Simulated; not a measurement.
# SbH3Zr, LDA: a self-consistent calculation at fixed positions

Program: an electronic-structure code (development build), plane waves with its own PAW datasets. The cell is a known structure type with other elements put in, then strained and with its atoms displaced. It was generated, and needn't be a real material.

## Input

Lengths are in Å, energies in eV and positions fractional. Keys for the starting density, mixing and convergence are left out.

```yaml
crystal:
  lattice:
    - [2.927333, 2.895523, -0.002539]
    - [2.917307, -2.885509, -0.024051]
    - [0.018662, -0.01508, -3.992053]
  atoms:
    - { symbol: Sb, position: [0.006743, 0.987069, 0.001041] }
    - { symbol: H, position: [0.47831, 0.045438, 0.49175] }
    - { symbol: H, position: [0.962783, 0.515643, 0.498925] }
    - { symbol: H, position: [0.476683, 0.525109, 0.001786] }
    - { symbol: Zr, position: [0.473599, 0.523904, 0.498969] }
kpoints:
  mp_grid: { grid: [5, 5, 5], shift: [0.0, 0.0, 0.0] }
magnetization:
  spin_polarized: false
scf:
  occupations: { method: fermi_dirac }
  lower_state_search: "off"
hamiltonian:
  pseudopotentials: { kind: paw }
  xc: lda
basis:
  ecutwfc: 420
```

## Result

- Free energy: -10459.8477 eV per cell, -2091.9695 eV per atom (its zero depends on the PAW datasets)
- Energy extrapolated to zero smearing: -10459.8120 eV per cell
- Valence electrons: 30
- k-points at the start of the run: 63
- Spin: not polarised

Electrons near each atom are the smooth valence density's integral over a sphere (radii in Å: Sb 1.40, H 0.66, Zr 1.40). The spheres may overlap, only waves up to 11 Å⁻¹ are summed, and the values aren't ionic charges.

| Atom | Electrons |
|---|---|
| Sb 1 | 12.89 |
| H 2 | 0.64 |
| H 3 | 0.63 |
| H 4 | 0.65 |
| Zr 5 | 9.97 |

Long-wave Fourier components of the smooth valence density, as its integral over the cell times exp(-iG·r), in electrons:

| h k l | d, Å | Re | Im |
|---|---|---|---|
| 1 0 0 | 4.117 | 2.36 | -1.80 |
| 0 1 0 | 4.103 | 2.30 | 2.03 |
| 0 0 1 | 3.992 | 2.30 | -0.18 |
| 1 1 0 | 2.922 | 13.6 | 0.43 |
| 1 -1 0 | 2.890 | 13.2 | 0.39 |
| 0 1 1 | 2.878 | 13.3 | 0.05 |
| 1 0 1 | 2.868 | 13.3 | 0.42 |
| 1 0 -1 | 2.864 | 13.3 | 0.38 |
| 0 1 -1 | 2.844 | 13.2 | 0.13 |
| 1 1 1 | 2.368 | 4.45 | 0.14 |
| 1 -1 -1 | 2.350 | 4.50 | -1.55 |
| 1 1 -1 | 2.348 | 4.41 | 0.24 |
| 1 -1 1 | 2.333 | 4.46 | -1.63 |
| 2 0 0 | 2.059 | 10.5 | 1.07 |

This state isn't known to be the ground state.
